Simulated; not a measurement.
# La2O2I2, PBE: a self-consistent calculation at fixed positions

Program: an electronic-structure code (development build), plane waves with its own PAW datasets. The cell is disordered. It was generated, and needn't be a real material.

## Input

Lengths are in Å, energies in eV and positions fractional. Keys for the starting density, mixing and convergence are left out.

```yaml
crystal:
  lattice:
    - [5.155284, -0.367353, -0.320524]
    - [-0.399249, 5.93976, 0.045902]
    - [0.264041, -1.207238, 5.181368]
  atoms:
    - { symbol: La, position: [0.810306, 0.507062, 0.173136] }
    - { symbol: La, position: [0.307221, 0.487354, 0.668263] }
    - { symbol: O, position: [0.808917, 0.218561, 0.669631] }
    - { symbol: O, position: [0.513634, 0.074126, 0.880363] }
    - { symbol: I, position: [0.359602, 0.942808, 0.386822] }
    - { symbol: I, position: [0.864488, 0.846969, 0.757197] }
kpoints:
  mp_grid: { grid: [4, 3, 4], shift: [0.0, 0.0, 0.0] }
magnetization:
  spin_polarized: false
scf:
  occupations: { method: fermi_dirac }
  lower_state_search: "off"
hamiltonian:
  pseudopotentials: { kind: paw }
  xc: pbe
basis:
  ecutwfc: 420
```

## Result

- Free energy: -28659.3198 eV per cell, -4776.5533 eV per atom (its zero depends on the PAW datasets)
- Energy extrapolated to zero smearing: -28659.2208 eV per cell
- Valence electrons: 68
- k-points at the start of the run: 26
- Spin: not polarised

Electrons near each atom are the smooth valence density's integral over a sphere (radii in Å: La 1.40, O 0.95, I 1.40). The spheres may overlap, only waves up to 11 Å⁻¹ are summed, and the values aren't ionic charges.

| Atom | Electrons |
|---|---|
| La 1 | 8.14 |
| La 2 | 8.16 |
| O 3 | 5.42 |
| O 4 | 5.38 |
| I 5 | 15.06 |
| I 6 | 15.11 |

Long-wave Fourier components of the smooth valence density, as the integral over the cell of the density times exp(-iG·r), in electrons:

| h k l | d, Å | Re | Im |
|---|---|---|---|
| 0 1 0 | 5.747 | 12.1 | 8.71 |
| 0 0 1 | 5.192 | -8.78 | 13.4 |
| 1 0 0 | 5.127 | -3.02 | 5.23 |
| 0 1 -1 | 4.369 | -4.95 | -5.38 |
| 1 -1 0 | 4.124 | -7.10 | -7.23 |
| 1 0 -1 | 3.697 | 13.8 | 2.53 |
| 1 0 1 | 3.601 | -7.24 | 17.3 |
| 1 1 0 | 3.584 | -6.57 | 2.18 |
| 0 1 1 | 3.485 | -5.34 | 1.61 |
| 1 -1 1 | 3.473 | -6.57 | 11.4 |
| 1 1 -1 | 3.195 | 20.8 | 2.78 |
| 1 -1 -1 | 3.031 | 14.1 | -14.7 |
| 0 2 0 | 2.874 | 9.77 | 10.5 |
| 0 2 -1 | 2.792 | 0.02 | 3.44 |

This state isn't known to be the ground state.
